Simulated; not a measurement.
# Cr2O4H2, LDA with spin-orbit coupling: a self-consistent calculation at fixed positions

Program: an electronic-structure code (development build), plane waves with its own PAW datasets. The cell is strained, with displaced atoms. It was generated, and needn't be a real material.

## Input

Lengths are in Å, energies in eV and positions fractional. Keys for the starting density, mixing and convergence are left out.

```yaml
crystal:
  lattice:
    - [5.053952, 0.064713, 0.027745]
    - [0.057192, 4.423757, 0.033195]
    - [0.016871, 0.02284, 3.024497]
  atoms:
    - { symbol: Cr, position: [0.000625, 0.257691, 0.996402], spin: 3, spin_axis: [1.0, 0.0, 0.0] }
    - { symbol: Cr, position: [0.495165, 0.746066, 0.507755], spin: 3, spin_axis: [-0.5, 0.86602, 0.0] }
    - { symbol: O, position: [0.367899, 0.474612, 0.008198] }
    - { symbol: O, position: [0.858835, 0.546583, 0.491123] }
    - { symbol: O, position: [0.668344, 0.997376, 0.984978] }
    - { symbol: O, position: [0.163872, 0.995327, 0.490111] }
    - { symbol: H, position: [0.538739, 0.211237, 0.006363] }
    - { symbol: H, position: [0.032888, 0.790099, 0.502418] }
kpoints:
  mp_grid: { grid: [4, 4, 6], shift: [0.0, 0.5, 0.0] }
magnetization:
  noncollinear: true
  spin_orbit: true
scf:
  occupations: { method: fermi_dirac }
hamiltonian:
  pseudopotentials: { kind: paw_fr }
  xc: lda
basis:
  ecutwfc: 420
```

## Result

- Free energy: -8900.3363 eV per cell, -1112.5420 eV per atom (its zero depends on the PAW datasets)
- Energy extrapolated to zero smearing: -8900.3341 eV per cell
- Valence electrons: 54
- k-points at the start of the run: 96
- Spin: spinor wavefunctions
- Total spin moment of the cell: about (3.1, 5.1, 0.0) μB

Electrons near each atom are the smooth valence density's integral over a sphere (radii in Å: Cr 1.40, O 0.95, H 0.66). The spheres may overlap, only waves up to 11 Å⁻¹ are summed, and the values aren't ionic charges. The spin moments are the program's own, under a smooth weight round each atom that overlaps its neighbours', so an atom can show some of a neighbour's spin and they needn't add up to the total.

| Atom | Electrons | Spin moment (x, y, z), μB |
|---|---|---|
| Cr 1 | 13.52 | 1.43, 2.29, -0.01 |
| Cr 2 | 13.74 | 1.33, 2.24, 0.00 |
| O 3 | 5.64 | 0.13, 0.22, 0.00 |
| O 4 | 5.65 | 0.13, 0.22, 0.00 |
| O 5 | 5.74 | 0.14, 0.23, 0.00 |
| O 6 | 5.77 | 0.17, 0.28, 0.00 |
| H 7 | 0.77 | 0.04, 0.07, 0.00 |
| H 8 | 0.78 | 0.04, 0.07, 0.00 |

Long-wave Fourier components of the smooth valence density, as the integral over the cell of the density times exp(-iG·r), in electrons:

| h k l | d, Å | Re | Im |
|---|---|---|---|
| 1 0 0 | 5.053 | -0.10 | -0.08 |
| 0 1 0 | 4.422 | -0.25 | 0.94 |
| 1 1 0 | 3.371 | -0.89 | -17.3 |
| 1 -1 0 | 3.286 | 1.23 | 17.1 |
| 0 0 1 | 3.024 | 0.00 | 0.32 |
| 1 0 1 | 2.607 | 6.21 | 0.75 |
| 1 0 -1 | 2.583 | 7.17 | 1.77 |
| 2 0 0 | 2.526 | 12.2 | 0.99 |
| 0 1 1 | 2.514 | -0.52 | -18.4 |
| 0 1 -1 | 2.479 | -0.13 | -19.2 |
| 1 1 1 | 2.272 | 0.30 | 10.7 |
| 1 1 -1 | 2.231 | 0.06 | 10.9 |
| 1 -1 -1 | 2.230 | 1.27 | 11.7 |
| 1 -1 1 | 2.221 | -0.87 | 11.0 |

This state isn't known to be the ground state.
